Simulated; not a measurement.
# Pd12Os4, PBE: a self-consistent calculation at fixed positions

Program: an electronic-structure code (development build), plane waves with its own PAW datasets. The cell is a known structure type with other elements put in, then strained and with its atoms displaced. It was generated, and needn't be a real material.

## Input

Lengths are in Å, energies in eV and positions fractional. Keys for the starting density, mixing and convergence are left out.

```yaml
crystal:
  lattice:
    - [2.700309, 4.717505, 0.024863]
    - [-2.62513, 4.6741, 0.020166]
    - [0.007716, 0.042711, 8.941261]
  atoms:
    - { symbol: Pd, position: [0.521662, 0.482826, 0.000569] }
    - { symbol: Pd, position: [0.502112, 0.004732, 0.502101] }
    - { symbol: Pd, position: [0.034766, 0.487063, 0.996015] }
    - { symbol: Pd, position: [0.508291, 0.473045, 0.506525] }
    - { symbol: Pd, position: [0.496689, 0.029827, 0.007216] }
    - { symbol: Pd, position: [0.989404, 0.502063, 0.50459] }
    - { symbol: Pd, position: [0.833105, 0.84313, 0.241314] }
    - { symbol: Pd, position: [0.159899, 0.665987, 0.759187] }
    - { symbol: Pd, position: [0.335476, 0.853343, 0.25112] }
    - { symbol: Pd, position: [0.165317, 0.152586, 0.734551] }
    - { symbol: Pd, position: [0.832738, 0.338358, 0.233139] }
    - { symbol: Pd, position: [0.655395, 0.192059, 0.754828] }
    - { symbol: Os, position: [0.347254, 0.317909, 0.250082] }
    - { symbol: Os, position: [0.63222, 0.703565, 0.747276] }
    - { symbol: Os, position: [0.013588, 0.970514, 0.989967] }
    - { symbol: Os, position: [0.977525, 0.018532, 0.49045] }
kpoints:
  mp_grid: { grid: [4, 4, 2], shift: [0.5, 0.5, 0.0] }
magnetization:
  spin_polarized: false
scf:
  occupations: { method: fermi_dirac }
  lower_state_search: "off"
hamiltonian:
  pseudopotentials: { kind: paw }
  xc: pbe
basis:
  ecutwfc: 420
```

## Result

- Free energy: -129204.7936 eV per cell, -8075.2996 eV per atom (its zero depends on the PAW datasets)
- Energy extrapolated to zero smearing: -129204.4466 eV per cell
- Valence electrons: 280
- k-points at the start of the run: 16
- Spin: not polarised

Electrons near each atom are the smooth valence density's integral over a sphere (radii in Å: Pd 1.40, Os 1.40). The spheres may overlap, only waves up to 11 Å⁻¹ are summed, and the values aren't ionic charges.

| Atom | Electrons |
|---|---|
| Pd 1 | 17.70 |
| Pd 2 | 17.70 |
| Pd 3 | 17.69 |
| Pd 4 | 17.65 |
| Pd 5 | 17.73 |
| Pd 6 | 17.57 |
| Pd 7 | 17.63 |
| Pd 8 | 17.68 |
| Pd 9 | 17.59 |
| Pd 10 | 17.68 |
| Pd 11 | 17.60 |
| Pd 12 | 17.67 |
| Os 13 | 14.92 |
| Os 14 | 14.89 |
| Os 15 | 14.91 |
| Os 16 | 14.86 |

Long-wave Fourier components of the smooth valence density, as its integral over the cell times exp(-iG·r), in electrons:

| h k l | d, Å | Re | Im |
|---|---|---|---|
| 0 0 1 | 8.941 | 2.19 | 1.05 |
| 1 1 0 | 4.695 | -2.11 | 5.52 |
| 1 0 0 | 4.664 | -6.36 | 0.13 |
| 0 1 0 | 4.600 | 1.90 | -8.46 |
| 0 0 2 | 4.471 | 0.47 | -5.24 |
| 1 1 1 | 4.173 | -2.14 | 8.53 |
| 1 0 1 | 4.146 | 7.29 | -3.65 |
| 1 1 -1 | 4.141 | 6.10 | 1.93 |
| 1 0 -1 | 4.125 | -5.90 | -2.72 |
| 0 1 1 | 4.096 | -0.27 | -1.79 |
| 0 1 -1 | 4.085 | -3.45 | 4.47 |
| 1 1 2 | 3.253 | -12.9 | 11.5 |
| 1 0 2 | 3.237 | -2.44 | 3.91 |
| 1 1 -2 | 3.222 | -2.51 | 2.49 |

This state isn't known to be the ground state.
